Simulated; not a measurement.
# Se16Ge16, BLYP: a self-consistent calculation at fixed positions

Program: an electronic-structure code (development build), plane waves with its own PAW datasets. The cell is a crystal's, with a point defect. It was generated, and needn't be a real material.

## Input

Lengths are in Å, energies in eV and positions fractional. Keys for the starting density, mixing and convergence are left out.

```yaml
crystal:
  lattice:
    - [11.043805, 0.067262, 0.256378]
    - [0.047629, 7.925312, 0.027503]
    - [0.208046, 0.031518, 9.088273]
  atoms:
    - { symbol: Se, position: [0.159368, 0.346498, 0.233239] }
    - { symbol: Se, position: [0.137957, 0.354623, 0.723578] }
    - { symbol: Se, position: [0.156212, 0.884338, 0.247032] }
    - { symbol: Se, position: [0.128431, 0.888426, 0.747308] }
    - { symbol: Se, position: [0.368885, 0.118031, 0.493319] }
    - { symbol: Ge, position: [0.338958, 0.125982, 0.046161] }
    - { symbol: Se, position: [0.350952, 0.669184, 0.475361] }
    - { symbol: Se, position: [0.345697, 0.593568, 0.000527] }
    - { symbol: Se, position: [0.669643, 0.3842, 0.00746] }
    - { symbol: Se, position: [0.626842, 0.356718, 0.476202] }
    - { symbol: Se, position: [0.630228, 0.86127, 0.001745] }
    - { symbol: Se, position: [0.640515, 0.933085, 0.480403] }
    - { symbol: Se, position: [0.858455, 0.131585, 0.271172] }
    - { symbol: Se, position: [0.871058, 0.139693, 0.754659] }
    - { symbol: Se, position: [0.865815, 0.622841, 0.236828] }
    - { symbol: Se, position: [0.84564, 0.622178, 0.776944] }
    - { symbol: Ge, position: [0.40211, 0.326569, 0.27874] }
    - { symbol: Ge, position: [0.35857, 0.354427, 0.842568] }
    - { symbol: Ge, position: [0.37049, 0.889519, 0.29656] }
    - { symbol: Ge, position: [0.361819, 0.861262, 0.798488] }
    - { symbol: Ge, position: [0.110813, 0.139044, 0.061028] }
    - { symbol: Ge, position: [0.120001, 0.109794, 0.571404] }
    - { symbol: Ge, position: [0.109247, 0.613734, 0.044567] }
    - { symbol: Ge, position: [0.114297, 0.638568, 0.561812] }
    - { symbol: Se, position: [0.881434, 0.40631, 0.455322] }
    - { symbol: Ge, position: [0.90448, 0.416205, 0.954905] }
    - { symbol: Ge, position: [0.866528, 0.889818, 0.395556] }
    - { symbol: Ge, position: [0.883389, 0.873129, 0.950452] }
    - { symbol: Ge, position: [0.628511, 0.117622, 0.166843] }
    - { symbol: Ge, position: [0.619985, 0.142763, 0.722409] }
    - { symbol: Ge, position: [0.609794, 0.625142, 0.221326] }
    - { symbol: Ge, position: [0.607798, 0.614139, 0.701715] }
kpoints:
  mp_grid: { grid: [2, 3, 2], shift: [0.0, 0.0, 0.5] }
magnetization:
  spin_polarized: false
scf:
  occupations: { method: fermi_dirac }
  lower_state_search: "off"
hamiltonian:
  pseudopotentials: { kind: paw }
  xc: blyp
basis:
  ecutwfc: 420
```

## Result

- Free energy: -156563.9437 eV per cell, -4892.6232 eV per atom (its zero depends on the PAW datasets)
- Energy extrapolated to zero smearing: -156563.7280 eV per cell
- Valence electrons: 480
- k-points at the start of the run: 6
- Spin: not polarised

Electrons near each atom are the smooth valence density's integral over a sphere (radii in Å: Se 1.40, Ge 1.40). The spheres may overlap, only waves up to 11 Å⁻¹ are summed, and the values aren't ionic charges.

| Atom | Electrons |
|---|---|
| Se 1 | 15.01 |
| Se 2 | 15.02 |
| Se 3 | 14.98 |
| Se 4 | 15.08 |
| Se 5 | 14.98 |
| Ge 6 | 12.84 |
| Se 7 | 14.97 |
| Se 8 | 15.01 |
| Se 9 | 14.99 |
| Se 10 | 14.79 |
| Se 11 | 14.95 |
| Se 12 | 14.89 |
| Se 13 | 15.08 |
| Se 14 | 14.85 |
| Se 15 | 14.93 |
| Se 16 | 15.04 |
| Ge 17 | 12.60 |
| Ge 18 | 12.78 |
| Ge 19 | 12.89 |
| Ge 20 | 12.47 |
| Ge 21 | 12.83 |
| Ge 22 | 12.79 |
| Ge 23 | 12.50 |
| Ge 24 | 12.54 |
| Se 25 | 14.70 |
| Ge 26 | 12.70 |
| Ge 27 | 12.92 |
| Ge 28 | 12.54 |
| Ge 29 | 12.65 |
| Ge 30 | 12.42 |
| Ge 31 | 12.44 |
| Ge 32 | 12.34 |

Long-wave Fourier components of the smooth valence density, as its integral over the cell times exp(-iG·r), in electrons:

| h k l | d, Å | Re | Im |
|---|---|---|---|
| 1 0 0 | 11.034 | 7.53 | -2.00 |
| 0 0 1 | 9.081 | 8.05 | -15.3 |
| 0 1 0 | 7.925 | 5.36 | -10.2 |
| 1 0 1 | 7.176 | 7.59 | 11.7 |
| 1 0 -1 | 6.859 | 4.03 | -11.3 |
| 1 1 0 | 6.473 | -5.75 | -7.76 |
| 1 -1 0 | 6.401 | -6.39 | -10.2 |
| 0 1 1 | 5.990 | -18.4 | -5.06 |
| 0 1 -1 | 5.952 | -13.4 | 9.89 |
| 2 0 0 | 5.517 | -34.9 | -0.01 |
| 1 1 1 | 5.354 | -6.18 | 12.0 |
| 1 -1 1 | 5.285 | 10.9 | 1.53 |
| 1 1 -1 | 5.192 | -15.3 | -0.70 |
| 1 -1 -1 | 5.180 | 20.2 | 6.13 |

This state isn't known to be the ground state.
